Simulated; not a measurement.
# Al4Pt2Au2, a composed functional: a self-consistent calculation at fixed positions

Program: an electronic-structure code (development build), plane waves with its own PAW datasets. The cell is a known structure type with other elements put in, at an estimated volume. It was generated, and needn't be a real material.

## Input

Lengths are in Å, energies in eV and positions fractional. Keys for the starting density, mixing and convergence are left out.

```yaml
crystal:
  lattice:
    - [2.120479, 3.672775, 0.0]
    - [-2.120479, 3.672775, 0.0]
    - [0.0, 0.0, 8.515812]
  atoms:
    - { symbol: Al, position: [0.33333, 0.33334, 0.5782] }
    - { symbol: Al, position: [0.66666, 0.66667, 0.0782] }
    - { symbol: Al, position: [0.33333, 0.33334, 0.9218] }
    - { symbol: Al, position: [0.66667, 0.66667, 0.4218] }
    - { symbol: Pt, position: [0.33333, 0.33334, 0.25] }
    - { symbol: Pt, position: [0.66666, 0.66667, 0.75] }
    - { symbol: Au, position: [0.0, 0.0, 0.25] }
    - { symbol: Au, position: [0.0, 0.0, 0.75] }
kpoints:
  mp_grid: { grid: [5, 5, 2], shift: [0.0, 0.0, 0.5] }
magnetization:
  spin_polarized: false
scf:
  occupations: { method: fermi_dirac }
  lower_state_search: "off"
hamiltonian:
  pseudopotentials: { kind: paw }
  xc: { exchange: { rpbe: 0.22, pbe: 0.78 }, correlation: lyp }
basis:
  ecutwfc: 420
```

## Result

- Free energy: -53454.0927 eV per cell, -6681.7616 eV per atom (its zero depends on the PAW datasets)
- Energy extrapolated to zero smearing: -53454.0438 eV per cell
- Valence electrons: 86
- k-points at the start of the run: 5
- Spin: not polarised

Electrons near each atom are the smooth valence density's integral over a sphere (radii in Å: Al 1.40, Pt 1.40, Au 1.40). The spheres may overlap, only waves up to 11 Å⁻¹ are summed, and the values aren't ionic charges.

| Atom | Electrons |
|---|---|
| Al 1 | 2.08 |
| Al 2 | 2.08 |
| Al 3 | 2.08 |
| Al 4 | 2.08 |
| Pt 5 | 17.40 |
| Pt 6 | 17.40 |
| Au 7 | 18.35 |
| Au 8 | 18.35 |

Long-wave Fourier components of the smooth valence density, as its integral over the cell times exp(-iG·r), in electrons:

| h k l | d, Å | Re | Im |
|---|---|---|---|
| 0 0 2 | 4.258 | -54.4 | 0.00 |
| 0 1 0 | 3.673 | 12.6 | 0.00 |
| 1 0 0 | 3.673 | 12.6 | 0.00 |
| 1 1 0 | 3.673 | 12.6 | 0.00 |
| 0 1 1 | 3.373 | -19.6 | 0.00 |
| 0 1 -1 | 3.373 | 19.6 | 0.00 |
| 1 0 1 | 3.373 | -19.6 | 0.00 |
| 1 0 -1 | 3.373 | 19.6 | 0.00 |
| 1 1 1 | 3.373 | 19.6 | 0.00 |
| 1 1 -1 | 3.373 | -19.6 | 0.00 |
| 0 1 2 | 2.781 | -12.2 | 0.00 |
| 0 1 -2 | 2.781 | -12.2 | 0.00 |
| 1 0 2 | 2.781 | -12.2 | 0.00 |
| 1 0 -2 | 2.781 | -12.2 | 0.00 |

This state isn't known to be the ground state.
